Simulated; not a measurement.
# Li2Tm2S4, PBE +U: a self-consistent calculation at fixed positions

Program: an electronic-structure code (development build), plane waves with its own PAW datasets. The cell is a known structure type with other elements put in, at an estimated volume. It was generated, and needn't be a real material.

## Input

Lengths are in Å, energies in eV and positions fractional. Keys for the starting density, mixing and convergence are left out.

```yaml
crystal:
  lattice:
    - [3.74691607, 0.0, 0.0]
    - [-1.87345803, 3.24492919, 0.0]
    - [-3.74691607, 2.16327954, 12.39729027]
  atoms:
    - { symbol: Li, position: [0.0, 0.0, 0.0] }
    - { symbol: Li, position: [0.0, 0.0, 0.5] }
    - { symbol: Tm, position: [0.5, 0.5, 0.25], spin: 2.0 }
    - { symbol: Tm, position: [0.5, 0.5, 0.75], spin: -2.0 }
    - { symbol: S, position: [0.24472, 0.75528, 0.36708] }
    - { symbol: S, position: [0.24472, 0.75528, 0.86708] }
    - { symbol: S, position: [0.75528, 0.24472, 0.13292] }
    - { symbol: S, position: [0.75528, 0.24472, 0.63292] }
kpoints:
  mp_grid: { grid: [6, 6, 2], shift: [0.0, 0.0, 0.0] }
magnetization:
  spin_polarized: true
scf:
  occupations: { method: fermi_dirac }
hamiltonian:
  pseudopotentials: { kind: paw }
  xc: pbe
  hubbard:
    projectors: all-electron-ortho-atomic
    sites: [{ species: Tm, l: f, u: 7.34, j: 0.95 }]
basis:
  ecutwfc: 420
```

## Result

- Free energy: -29853.4661 eV per cell, -3731.6833 eV per atom (its zero depends on the PAW datasets)
- Energy extrapolated to zero smearing: -29853.4660 eV per cell
- Valence electrons: 76
- k-points at the start of the run: 26
- Spin: collinear
- Total spin moment of the cell: about 0.0 μB

Electrons near each atom are the smooth valence density's integral over a sphere (radii in Å: Li 1.40, Tm 1.40, S 1.32). The spheres may overlap, only waves up to 11 Å⁻¹ are summed, and the values aren't ionic charges. The spin moments are the program's own, from other spheres that don't overlap.

| Atom | Electrons | Spin moment, μB |
|---|---|---|
| Li 1 | 2.56 | 0.00 |
| Li 2 | 2.56 | 0.00 |
| Tm 3 | 20.93 | 1.98 |
| Tm 4 | 20.93 | -1.98 |
| S 5 | 5.52 | 0.00 |
| S 6 | 5.52 | 0.00 |
| S 7 | 5.52 | 0.00 |
| S 8 | 5.52 | 0.00 |

Long-wave Fourier components of the smooth valence density, as its integral over the cell times exp(-iG·r), in electrons:

| h k l | d, Å | Re | Im |
|---|---|---|---|
| 0 0 2 | 6.199 | -37.9 | 0.00 |
| 0 1 0 | 3.197 | -28.1 | 0.00 |
| 1 0 0 | 3.197 | -28.1 | 0.00 |
| 1 -1 -2 | 3.197 | -28.1 | 0.00 |
| 0 0 4 | 3.099 | 24.3 | 0.00 |
| 0 1 2 | 3.064 | 24.0 | 0.00 |
| 1 0 -2 | 3.064 | 24.0 | 0.00 |
| 1 -1 0 | 3.064 | 24.0 | 0.00 |
| 0 1 -2 | 2.661 | 40.7 | 0.00 |
| 1 0 2 | 2.661 | 40.7 | 0.00 |
| 1 -1 -4 | 2.661 | 40.7 | 0.00 |
| 0 1 4 | 2.445 | -22.6 | 0.00 |
| 1 0 -4 | 2.445 | -22.6 | 0.00 |
| 1 -1 2 | 2.445 | -22.7 | 0.00 |

This state isn't known to be the ground state. An open f shell has many self-consistent states, and a run often ends in a higher one.
